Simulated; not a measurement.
# Au4In6Rb, r2SCAN with spin-orbit coupling: a self-consistent calculation at fixed positions

Program: an electronic-structure code (development build), plane waves with its own PAW datasets. The cell is strained, with displaced atoms. It was generated, and needn't be a real material.

## Input

Lengths are in Å, energies in eV and positions fractional. Keys for the starting density, mixing and convergence are left out.

```yaml
crystal:
  lattice:
    - [7.90211, -0.090311, 0.020524]
    - [-4.029267, 6.748781, 0.032924]
    - [0.011396, 0.027688, 4.36479]
  atoms:
    - { symbol: Au, position: [0.343815, 0.650841, 0.002891] }
    - { symbol: Au, position: [0.765464, 0.180069, 0.507457] }
    - { symbol: Au, position: [0.424744, 0.22922, 0.479402] }
    - { symbol: Au, position: [0.7702, 0.564616, 0.5409] }
    - { symbol: In, position: [0.184879, 0.824369, 0.490118] }
    - { symbol: In, position: [0.617228, 0.823756, 0.518333] }
    - { symbol: In, position: [0.240292, 0.435854, 0.464949] }
    - { symbol: In, position: [0.502013, 0.450948, 0.040731] }
    - { symbol: In, position: [0.93408, 0.524066, 0.975643] }
    - { symbol: In, position: [0.545273, 0.079695, 0.958067] }
    - { symbol: Rb, position: [0.004065, 0.045524, 0.015012] }
kpoints:
  mp_grid: { grid: [3, 3, 4], shift: [0.5, 0.0, 0.5] }
magnetization:
  noncollinear: true
  spin_orbit: true
scf:
  occupations: { method: gaussian, width: 0.0382 }
hamiltonian:
  pseudopotentials: { kind: paw_fr }
  xc: r2scan
basis:
  ecutwfc: 500
```

## Result

- Free energy: -89440.9097 eV per cell, -8130.9918 eV per atom (its zero depends on the PAW datasets)
- Energy extrapolated to zero smearing: -89440.9088 eV per cell
- Valence electrons: 163
- k-points at the start of the run: 18
- Spin: spinor wavefunctions, with every site's spin moment under 0.01 μB

Electrons near each atom are the smooth valence density's integral over a sphere (radii in Å: Au 1.40, In 1.40, Rb 1.40). The spheres may overlap, only waves up to 11 Å⁻¹ are summed, and the values aren't ionic charges.

| Atom | Electrons |
|---|---|
| Au 1 | 18.22 |
| Au 2 | 18.13 |
| Au 3 | 18.19 |
| Au 4 | 18.14 |
| In 5 | 11.49 |
| In 6 | 11.71 |
| In 7 | 11.73 |
| In 8 | 11.87 |
| In 9 | 11.63 |
| In 10 | 11.66 |
| Rb 11 | 7.54 |

Long-wave Fourier components of the smooth valence density, as its integral over the cell times exp(-iG·r), in electrons:

| h k l | d, Å | Re | Im |
|---|---|---|---|
| 1 -1 0 | 6.876 | -13.4 | -5.07 |
| 1 0 0 | 6.738 | -28.6 | 5.57 |
| 0 1 0 | 6.702 | -21.4 | -5.24 |
| 0 0 1 | 4.364 | -23.9 | 1.69 |
| 2 -1 0 | 3.950 | 2.01 | -11.7 |
| 1 -2 0 | 3.928 | -2.13 | 7.63 |
| 1 1 0 | 3.851 | 7.22 | 14.0 |
| 1 -1 -1 | 3.688 | -6.18 | 19.7 |
| 1 0 1 | 3.682 | -9.13 | -13.3 |
| 1 -1 1 | 3.682 | -0.90 | 7.50 |
| 0 1 1 | 3.679 | -11.2 | 13.8 |
| 1 0 -1 | 3.645 | 9.63 | -17.0 |
| 0 1 -1 | 3.636 | -4.33 | 11.1 |
| 2 -2 0 | 3.438 | -17.9 | -8.79 |

This state isn't known to be the ground state.
